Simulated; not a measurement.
# Pb2, LDA: a self-consistent calculation at fixed positions

Program: an electronic-structure code (development build), plane waves with its own PAW datasets. The system is an isolated atom, molecule or cluster in a periodic box.

## Input

Lengths are in Å, energies in eV and positions fractional. Keys for the starting density, mixing and convergence are left out.

```yaml
crystal:
  lattice:
    - [11.041337, 0.0, 0.0]
    - [0.0, 11.501441, 0.0]
    - [0.0, 0.0, 9.76035]
  atoms:
    - { symbol: Pb, position: [0.039066, 0.552714, 0.416877] }
    - { symbol: Pb, position: [0.817305, 0.325839, 0.46138] }
kpoints:
  mp_grid: { grid: [1, 1, 1], shift: [0.0, 0.0, 0.0] }
magnetization:
  spin_polarized: false
scf:
  occupations: { method: gaussian, width: 0.0481 }
  lower_state_search: "off"
hamiltonian:
  pseudopotentials: { kind: paw }
  xc: lda
basis:
  ecutwfc: 420
```

## Result

- Free energy: -23198.9066 eV per cell, -11599.4533 eV per atom (its zero depends on the PAW datasets)
- Energy extrapolated to zero smearing: -23198.8795 eV per cell
- Valence electrons: 28
- k-points at the start of the run: 1
- Spin: not polarised

Electrons near each atom are the smooth valence density's integral over a sphere (radii in Å: Pb 1.40). The spheres may overlap, only waves up to 11 Å⁻¹ are summed, and the values aren't ionic charges.

| Atom | Electrons |
|---|---|
| Pb 1 | 11.85 |
| Pb 2 | 11.85 |

Long-wave Fourier components of the smooth valence density, as its integral over the cell times exp(-iG·r), in electrons:

| h k l | d, Å | Re | Im |
|---|---|---|---|
| 0 1 0 | 11.501 | -18.7 | -7.48 |
| 1 0 0 | 11.041 | 18.3 | 8.84 |
| 0 0 1 | 9.760 | -23.9 | -9.62 |
| 1 1 0 | 7.965 | -2.81 | -3.09 |
| 1 -1 0 | 7.965 | -25.1 | -1.75 |
| 0 1 1 | 7.442 | 15.0 | 14.4 |
| 0 1 -1 | 7.442 | 16.3 | -0.02 |
| 1 0 1 | 7.313 | -14.1 | -15.5 |
| 1 0 -1 | 7.313 | -16.5 | -1.14 |
| 1 1 1 | 6.171 | 2.44 | 6.58 |
| 1 1 -1 | 6.171 | 0.57 | 0.28 |
| 1 -1 1 | 6.171 | 20.9 | 10.2 |
| 1 -1 -1 | 6.171 | 22.2 | -7.19 |
| 0 2 0 | 5.751 | 2.45 | 2.34 |

This state isn't known to be the ground state.
